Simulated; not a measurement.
# O8Tl5Bi, r2SCAN: a self-consistent calculation at fixed positions

Program: an electronic-structure code (development build), plane waves with its own PAW datasets. The cell is a crystal's, with a point defect. It was generated, and needn't be a real material.

## Input

Lengths are in Å, energies in eV and positions fractional. Keys for the starting density, mixing and convergence are left out.

```yaml
crystal:
  lattice:
    - [4.024988, 0.094963, -0.061674]
    - [0.244336, 9.984486, 0.188828]
    - [-1.868399, 0.069971, 5.831905]
  atoms:
    - { symbol: O, position: [0.025762, 0.206393, 0.182727] }
    - { symbol: O, position: [0.039258, 0.682168, 0.319269] }
    - { symbol: O, position: [0.034643, 0.816402, 0.834185] }
    - { symbol: O, position: [0.964539, 0.290235, 0.685112] }
    - { symbol: Tl, position: [0.736414, 0.379381, 0.95239] }
    - { symbol: Tl, position: [0.264828, 0.852229, 0.551022] }
    - { symbol: Tl, position: [0.23734, 0.651241, 0.02455] }
    - { symbol: Tl, position: [0.709931, 0.14779, 0.471267] }
    - { symbol: O, position: [0.537554, 0.448668, 0.25557] }
    - { symbol: O, position: [0.51659, 0.949431, 0.2929] }
    - { symbol: O, position: [0.532526, 0.556629, 0.792192] }
    - { symbol: O, position: [0.510816, 0.047688, 0.744811] }
    - { symbol: Tl, position: [0.017682, 0.013119, 0.998534] }
    - { symbol: Bi, position: [0.999045, 0.484455, 0.509877] }
kpoints:
  mp_grid: { grid: [5, 2, 3], shift: [0.5, 0.0, 0.5] }
magnetization:
  spin_polarized: false
scf:
  occupations: { method: fermi_dirac, width: 0.0159 }
  lower_state_search: "off"
hamiltonian:
  pseudopotentials: { kind: paw }
  xc: r2scan
basis:
  ecutwfc: 500
```

## Result

- Free energy: -74238.2214 eV per cell, -5302.7301 eV per atom (its zero depends on the PAW datasets)
- Energy extrapolated to zero smearing: -74238.2178 eV per cell
- Valence electrons: 128
- k-points at the start of the run: 16
- Spin: not polarised

Electrons near each atom are the smooth valence density's integral over a sphere (radii in Å: O 0.95, Tl 1.40, Bi 1.40). The spheres may overlap, only waves up to 11 Å⁻¹ are summed, and the values aren't ionic charges.

| Atom | Electrons |
|---|---|
| O 1 | 5.52 |
| O 2 | 5.59 |
| O 3 | 5.66 |
| O 4 | 5.67 |
| Tl 5 | 11.35 |
| Tl 6 | 11.16 |
| Tl 7 | 11.36 |
| Tl 8 | 11.24 |
| O 9 | 5.63 |
| O 10 | 5.51 |
| O 11 | 5.63 |
| O 12 | 5.56 |
| Tl 13 | 11.24 |
| Bi 14 | 12.79 |

Long-wave Fourier components of the smooth valence density, as its integral over the cell times exp(-iG·r), in electrons:

| h k l | d, Å | Re | Im |
|---|---|---|---|
| 0 1 0 | 9.970 | -2.88 | -1.15 |
| 0 0 1 | 5.799 | -1.27 | 3.50 |
| 0 1 1 | 5.101 | -3.07 | 3.35 |
| 0 2 0 | 4.985 | 13.3 | 0.64 |
| 0 1 -1 | 4.929 | -1.76 | 1.67 |
| 0 2 1 | 3.856 | -6.66 | -2.30 |
| 1 0 0 | 3.809 | 14.9 | -0.11 |
| 1 0 -1 | 3.790 | 3.68 | -2.28 |
| 0 2 -1 | 3.709 | 7.61 | -3.85 |
| 1 1 0 | 3.629 | 24.3 | -4.24 |
| 1 1 -1 | 3.581 | 16.2 | -5.35 |
| 1 -1 -1 | 3.506 | 20.5 | -0.88 |
| 1 -1 0 | 3.492 | -29.4 | -3.41 |
| 0 3 0 | 3.323 | -2.53 | -3.61 |

This state isn't known to be the ground state.
